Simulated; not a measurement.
# K2Dy2S4, r2SCAN: a self-consistent calculation at fixed positions

Program: an electronic-structure code (development build), plane waves with its own PAW datasets. The cell is disordered. It was generated, and needn't be a real material.

## Input

Lengths are in Å, energies in eV and positions fractional. Keys for the starting density, mixing and convergence are left out.

```yaml
crystal:
  lattice:
    - [6.223836, -0.76227, -0.93902]
    - [-0.407074, 7.128291, -0.903279]
    - [-0.298367, 0.324683, 5.208062]
  atoms:
    - { symbol: K, position: [0.733466, 0.603363, 0.422424] }
    - { symbol: K, position: [0.893598, 0.109794, 0.395602] }
    - { symbol: Dy, position: [0.386173, 0.336593, 0.845602] }
    - { symbol: Dy, position: [0.486931, 0.865669, 0.847261] }
    - { symbol: S, position: [0.857386, 0.31664, 0.903556] }
    - { symbol: S, position: [0.939882, 0.779693, 0.989871] }
    - { symbol: S, position: [0.237794, 0.619157, 0.172888] }
    - { symbol: S, position: [0.313972, 0.996798, 0.298633] }
kpoints:
  mp_grid: { grid: [3, 3, 4], shift: [0.0, 0.5, 0.0] }
magnetization:
  spin_polarized: false
scf:
  occupations: { method: fermi_dirac, width: 0.0497 }
  lower_state_search: standard
hamiltonian:
  pseudopotentials: { kind: paw }
  xc: r2scan
basis:
  ecutwfc: 500
```

## Result

- Free energy: -27941.0153 eV per cell, -3492.6269 eV per atom (its zero depends on the PAW datasets)
- Energy extrapolated to zero smearing: -27940.8733 eV per cell
- Valence electrons: 82
- k-points at the start of the run: 19
- Spin: not polarised

Electrons near each atom are the smooth valence density's integral over a sphere (radii in Å: K 1.40, Dy 1.40, S 1.32). The spheres may overlap, only waves up to 11 Å⁻¹ are summed, and the values aren't ionic charges.

| Atom | Electrons |
|---|---|
| K 1 | 7.87 |
| K 2 | 7.89 |
| Dy 3 | 17.71 |
| Dy 4 | 17.73 |
| S 5 | 5.20 |
| S 6 | 5.22 |
| S 7 | 5.21 |
| S 8 | 5.20 |

Long-wave Fourier components of the smooth valence density, as the integral over the cell of the density times exp(-iG·r), in electrons:

| h k l | d, Å | Re | Im |
|---|---|---|---|
| 0 1 0 | 7.075 | 2.72 | 1.75 |
| 1 0 0 | 6.104 | -18.9 | -4.27 |
| 0 0 1 | 5.085 | 16.2 | 13.8 |
| 1 -1 0 | 5.076 | 2.70 | 4.24 |
| 1 0 -1 | 4.424 | -17.6 | 10.2 |
| 0 1 -1 | 4.332 | -6.58 | 2.21 |
| 1 1 0 | 4.271 | -6.58 | -3.12 |
| 0 1 1 | 3.952 | 3.58 | 0.13 |
| 1 -1 -1 | 3.823 | -0.25 | 0.62 |
| 1 1 -1 | 3.683 | -2.27 | 19.9 |
| 0 2 0 | 3.538 | -7.26 | 15.5 |
| 1 0 1 | 3.537 | -6.05 | -30.9 |
| 1 -1 1 | 3.400 | -7.81 | 4.07 |
| 1 -2 0 | 3.320 | -10.6 | 24.1 |

This state isn't known to be the ground state. Spin polarisation was switched off, and a magnetic state may lie much lower.
